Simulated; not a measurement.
# Th2Ga2, r2SCAN: a self-consistent calculation at fixed positions

Program: an electronic-structure code (development build), plane waves with its own PAW datasets. The cell is a known structure type with other elements put in, then strained and with its atoms displaced. It was generated, and needn't be a real material.

## Input

Lengths are in Å, energies in eV and positions fractional. Keys for the starting density, mixing and convergence are left out.

```yaml
crystal:
  lattice:
    - [4.388117, -0.004929, 0.002139]
    - [2.200263, -5.526563, 0.009216]
    - [-0.00202, 0.006114, -4.128425]
  atoms:
    - { symbol: Th, position: [0.098888, 0.634155, 0.736979] }
    - { symbol: Th, position: [0.858358, 0.298977, 0.288133] }
    - { symbol: Ga, position: [0.408592, 0.135967, 0.842992] }
    - { symbol: Ga, position: [0.575852, 0.829215, 0.310069] }
kpoints:
  mp_grid: { grid: [5, 3, 4], shift: [0.5, 0.0, 0.5] }
magnetization:
  spin_polarized: false
scf:
  occupations: { method: fermi_dirac }
  lower_state_search: "off"
hamiltonian:
  pseudopotentials: { kind: paw }
  xc: r2scan
basis:
  ecutwfc: 500
```

## Result

- Free energy: -34070.7032 eV per cell, -8517.6758 eV per atom (its zero depends on the PAW datasets)
- Energy extrapolated to zero smearing: -34070.6450 eV per cell
- Valence electrons: 50
- k-points at the start of the run: 30
- Spin: not polarised

Electrons near each atom are the smooth valence density's integral over a sphere (radii in Å: Th 1.40, Ga 1.40). The spheres may overlap, only waves up to 11 Å⁻¹ are summed, and the values aren't ionic charges.

| Atom | Electrons |
|---|---|
| Th 1 | 8.61 |
| Th 2 | 8.58 |
| Ga 3 | 12.31 |
| Ga 4 | 12.28 |

Long-wave Fourier components of the smooth valence density, as its integral over the cell times exp(-iG·r), in electrons:

| h k l | d, Å | Re | Im |
|---|---|---|---|
| 0 1 0 | 5.524 | 4.95 | -0.30 |
| 0 0 1 | 4.128 | -0.08 | -0.86 |
| 1 1 0 | 4.081 | -16.2 | -2.03 |
| 1 0 0 | 4.075 | -9.23 | 0.34 |
| 0 1 -1 | 3.312 | -4.04 | -5.76 |
| 0 1 1 | 3.302 | 8.83 | -7.11 |
| 1 1 -1 | 2.905 | 10.6 | 6.16 |
| 1 0 1 | 2.901 | 10.5 | -2.94 |
| 1 0 -1 | 2.900 | -14.5 | -6.52 |
| 1 1 1 | 2.900 | -15.4 | 1.13 |
| 1 2 0 | 2.824 | -8.08 | -4.05 |
| 1 -1 0 | 2.818 | -7.56 | 0.55 |
| 0 2 0 | 2.762 | -8.94 | -2.62 |
| 1 2 -1 | 2.334 | 10.6 | 9.87 |

This state isn't known to be the ground state.
